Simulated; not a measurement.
# Pd4As4S4, PBE: a self-consistent calculation at fixed positions

Program: an electronic-structure code (development build), plane waves with its own PAW datasets. The cell is a slab in vacuum. It was generated, and needn't be a real material.

## Input

Lengths are in Å, energies in eV and positions fractional. Keys for the starting density, mixing and convergence are left out.

```yaml
crystal:
  lattice:
    - [5.951179, 0.0, 0.0]
    - [0.0228, -5.921431, 0.0]
    - [0.0, 0.0, 14.30691]
  atoms:
    - { symbol: Pd, position: [0.9942, 0.99722, 0.306589] }
    - { symbol: Pd, position: [0.492487, 0.997111, 0.099589] }
    - { symbol: Pd, position: [0.001254, 0.505872, 0.104276] }
    - { symbol: Pd, position: [0.484974, 0.493056, 0.307551] }
    - { symbol: As, position: [0.613465, 0.614534, 0.146983] }
    - { symbol: As, position: [0.101044, 0.384365, 0.260633] }
    - { symbol: As, position: [0.385201, 0.884169, 0.357351] }
    - { symbol: As, position: [0.879723, 0.116013, 0.053971] }
    - { symbol: S, position: [0.393388, 0.386708, 0.060766] }
    - { symbol: S, position: [0.8783, 0.608942, 0.355786] }
    - { symbol: S, position: [0.61001, 0.103844, 0.266743] }
    - { symbol: S, position: [0.106432, 0.885294, 0.144761] }
kpoints:
  mp_grid: { grid: [3, 3, 1], shift: [0.5, 0.5, 0.0] }
magnetization:
  spin_polarized: false
scf:
  occupations: { method: fermi_dirac }
  lower_state_search: "off"
hamiltonian:
  pseudopotentials: { kind: paw }
  xc: pbe
basis:
  ecutwfc: 420
```

## Result

- Free energy: -50926.1605 eV per cell, -4243.8467 eV per atom (its zero depends on the PAW datasets)
- Energy extrapolated to zero smearing: -50926.0372 eV per cell
- Valence electrons: 156
- k-points at the start of the run: 5
- Spin: not polarised

Electrons near each atom are the smooth valence density's integral over a sphere (radii in Å: Pd 1.40, As 1.40, S 1.32). The spheres may overlap, only waves up to 11 Å⁻¹ are summed, and the values aren't ionic charges.

| Atom | Electrons |
|---|---|
| Pd 1 | 17.36 |
| Pd 2 | 17.35 |
| Pd 3 | 17.44 |
| Pd 4 | 17.37 |
| As 5 | 14.15 |
| As 6 | 14.15 |
| As 7 | 13.99 |
| As 8 | 13.96 |
| S 9 | 5.34 |
| S 10 | 5.27 |
| S 11 | 5.38 |
| S 12 | 5.39 |

Long-wave Fourier components of the smooth valence density, as the integral over the cell of the density times exp(-iG·r), in electrons:

| h k l | d, Å | Re | Im |
|---|---|---|---|
| 0 0 1 | 14.307 | 33.1 | -114 |
| 0 0 2 | 7.154 | -29.0 | -19.0 |
| 1 0 0 | 5.951 | 0.17 | -0.22 |
| 0 1 0 | 5.921 | -0.04 | 0.53 |
| 1 0 1 | 5.495 | 1.38 | 13.0 |
| 1 0 -1 | 5.495 | 9.09 | 11.5 |
| 0 1 1 | 5.471 | 1.97 | -4.75 |
| 0 1 -1 | 5.471 | -4.10 | -14.2 |
| 0 0 3 | 4.769 | 27.7 | -25.4 |
| 1 0 2 | 4.575 | 14.1 | 5.96 |
| 1 0 -2 | 4.575 | -14.1 | 12.6 |
| 0 1 2 | 4.561 | 7.43 | 5.04 |
| 0 1 -2 | 4.561 | 16.4 | -10.3 |
| 1 1 0 | 4.206 | -0.02 | -14.5 |

This state isn't known to be the ground state.
